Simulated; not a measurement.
# Si2Rh4Ce2, PBE +U: a self-consistent calculation at fixed positions

Program: an electronic-structure code (development build), plane waves with its own PAW datasets. The cell is strained, with displaced atoms. It was generated, and needn't be a real material.

## Input

Lengths are in Å, energies in eV and positions fractional. Keys for the starting density, mixing and convergence are left out.

```yaml
crystal:
  lattice:
    - [3.964851, -0.02805, -0.020747]
    - [2.043955, -8.918571, -0.030427]
    - [0.020881, -0.009201, -4.022522]
  atoms:
    - { symbol: Si, position: [0.332115, 0.348, 0.75522] }
    - { symbol: Si, position: [0.644293, 0.619902, 0.225451] }
    - { symbol: Rh, position: [0.793344, 0.489187, 0.713539], spin: 1.0 }
    - { symbol: Rh, position: [0.207387, 0.500301, 0.239505], spin: -1.0 }
    - { symbol: Ce, position: [0.110773, 0.788626, 0.777994], spin: 1.0 }
    - { symbol: Ce, position: [0.93786, 0.179718, 0.232383], spin: -1.0 }
    - { symbol: Rh, position: [0.421265, 0.090502, 0.7493], spin: 1.0 }
    - { symbol: Rh, position: [0.555512, 0.886413, 0.259851], spin: -1.0 }
kpoints:
  mp_grid: { grid: [5, 2, 5], shift: [0.5, 0.5, 0.5] }
magnetization:
  spin_polarized: true
scf:
  occupations: { method: gaussian, width: 0.0602 }
hamiltonian:
  pseudopotentials: { kind: paw }
  xc: pbe
  hubbard:
    projectors: all-electron-ortho-atomic
    sites: [{ species: Ce, l: f, u_eff: 6.85 }]
basis:
  ecutwfc: 420
```

## Result

- Free energy: -40038.9987 eV per cell, -5004.8748 eV per atom (its zero depends on the PAW datasets)
- Energy extrapolated to zero smearing: -40038.9939 eV per cell
- Valence electrons: 100
- k-points at the start of the run: 25
- Spin: collinear
- Total spin moment of the cell: about 0.0 μB

Electrons near each atom are the smooth valence density's integral over a sphere (radii in Å: Si 1.40, Rh 1.40, Ce 1.40). The spheres may overlap, only waves up to 11 Å⁻¹ are summed, and the values aren't ionic charges. The spin moments are the program's own, from other spheres that don't overlap.

| Atom | Electrons | Spin moment, μB |
|---|---|---|
| Si 1 | 4.09 | 0.00 |
| Si 2 | 4.34 | 0.00 |
| Rh 3 | 16.77 | 0.00 |
| Rh 4 | 16.79 | 0.00 |
| Ce 5 | 9.41 | 0.98 |
| Ce 6 | 9.43 | -0.96 |
| Rh 7 | 16.52 | 0.01 |
| Rh 8 | 16.45 | -0.01 |

Long-wave Fourier components of the smooth valence density, as its integral over the cell times exp(-iG·r), in electrons:

| h k l | d, Å | Re | Im |
|---|---|---|---|
| 0 1 0 | 8.904 | -3.86 | 1.06 |
| 0 2 0 | 4.452 | 22.7 | 0.46 |
| 0 0 1 | 4.022 | -0.62 | -0.34 |
| 1 1 0 | 3.881 | -21.6 | -4.57 |
| 1 0 0 | 3.858 | -7.54 | -3.60 |
| 0 1 1 | 3.672 | 8.59 | 0.81 |
| 0 1 -1 | 3.660 | -5.21 | -0.21 |
| 1 2 0 | 3.318 | -11.3 | -2.45 |
| 1 -1 0 | 3.276 | -17.4 | 0.68 |
| 0 2 1 | 2.991 | 8.36 | -0.02 |
| 0 2 -1 | 2.978 | -14.0 | -2.19 |
| 0 3 0 | 2.968 | -34.0 | -5.42 |
| 1 1 1 | 2.809 | 10.1 | 3.04 |
| 1 0 1 | 2.797 | -4.37 | -3.21 |

This state isn't known to be the ground state. An open f shell has many self-consistent states, and a run often ends in a higher one.
